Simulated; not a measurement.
# NaCd4As3, PBE: a self-consistent calculation at fixed positions

Program: an electronic-structure code (development build), plane waves with its own PAW datasets. The cell is a known structure type with other elements put in, at an estimated volume. It was generated, and needn't be a real material.

## Input

Lengths are in Å, energies in eV and positions fractional. Keys for the starting density, mixing and convergence are left out.

```yaml
crystal:
  lattice:
    - [2.27568, 3.941587, 0.0]
    - [-2.27568, 3.941587, 0.0]
    - [0.0, -2.627725, 11.95677]
  atoms:
    - { symbol: Na, position: [0.5, 0.5, 0.5] }
    - { symbol: Cd, position: [0.09206, 0.09206, 0.27618] }
    - { symbol: Cd, position: [0.90794, 0.90794, 0.72382] }
    - { symbol: Cd, position: [0.3006, 0.3006, 0.9018] }
    - { symbol: Cd, position: [0.6994, 0.6994, 0.0982] }
    - { symbol: As, position: [0.22599, 0.22599, 0.67797] }
    - { symbol: As, position: [0.77401, 0.77401, 0.32203] }
    - { symbol: As, position: [0.0, 0.0, 0.0] }
kpoints:
  mp_grid: { grid: [5, 5, 2], shift: [0.5, 0.5, 0.5] }
magnetization:
  spin_polarized: false
scf:
  occupations: { method: fermi_dirac }
  lower_state_search: "off"
hamiltonian:
  pseudopotentials: { kind: paw }
  xc: pbe
basis:
  ecutwfc: 420
```

## Result

- Free energy: -49074.3349 eV per cell, -6134.2919 eV per atom (its zero depends on the PAW datasets)
- Energy extrapolated to zero smearing: -49074.3307 eV per cell
- Valence electrons: 134
- k-points at the start of the run: 15
- Spin: not polarised

Electrons near each atom are the smooth valence density's integral over a sphere (radii in Å: Na 1.40, Cd 1.40, As 1.40). The spheres may overlap, only waves up to 11 Å⁻¹ are summed, and the values aren't ionic charges.

| Atom | Electrons |
|---|---|
| Na 1 | 8.14 |
| Cd 2 | 18.73 |
| Cd 3 | 18.73 |
| Cd 4 | 18.66 |
| Cd 5 | 18.66 |
| As 6 | 14.03 |
| As 7 | 14.03 |
| As 8 | 13.95 |

Long-wave Fourier components of the smooth valence density, as its integral over the cell times exp(-iG·r), in electrons:

| h k l | d, Å | Re | Im |
|---|---|---|---|
| 0 0 1 | 11.957 | 18.4 | 0.00 |
| 0 0 2 | 5.978 | -17.2 | 0.00 |
| 0 0 3 | 3.986 | 33.8 | 0.00 |
| 1 1 -1 | 3.918 | 24.3 | 0.00 |
| 0 1 0 | 3.918 | 24.3 | 0.00 |
| 1 0 0 | 3.918 | 24.3 | 0.00 |
| 0 1 -1 | 3.850 | -15.8 | 0.00 |
| 1 0 -1 | 3.850 | -15.8 | 0.00 |
| 1 1 0 | 3.850 | -15.8 | 0.00 |
| 0 1 1 | 3.608 | 25.4 | 0.00 |
| 1 0 1 | 3.608 | 25.4 | 0.00 |
| 1 1 -2 | 3.608 | 25.4 | 0.00 |
| 0 1 -2 | 3.454 | -38.5 | 0.00 |
| 1 0 -2 | 3.454 | -38.5 | 0.00 |

This state isn't known to be the ground state.
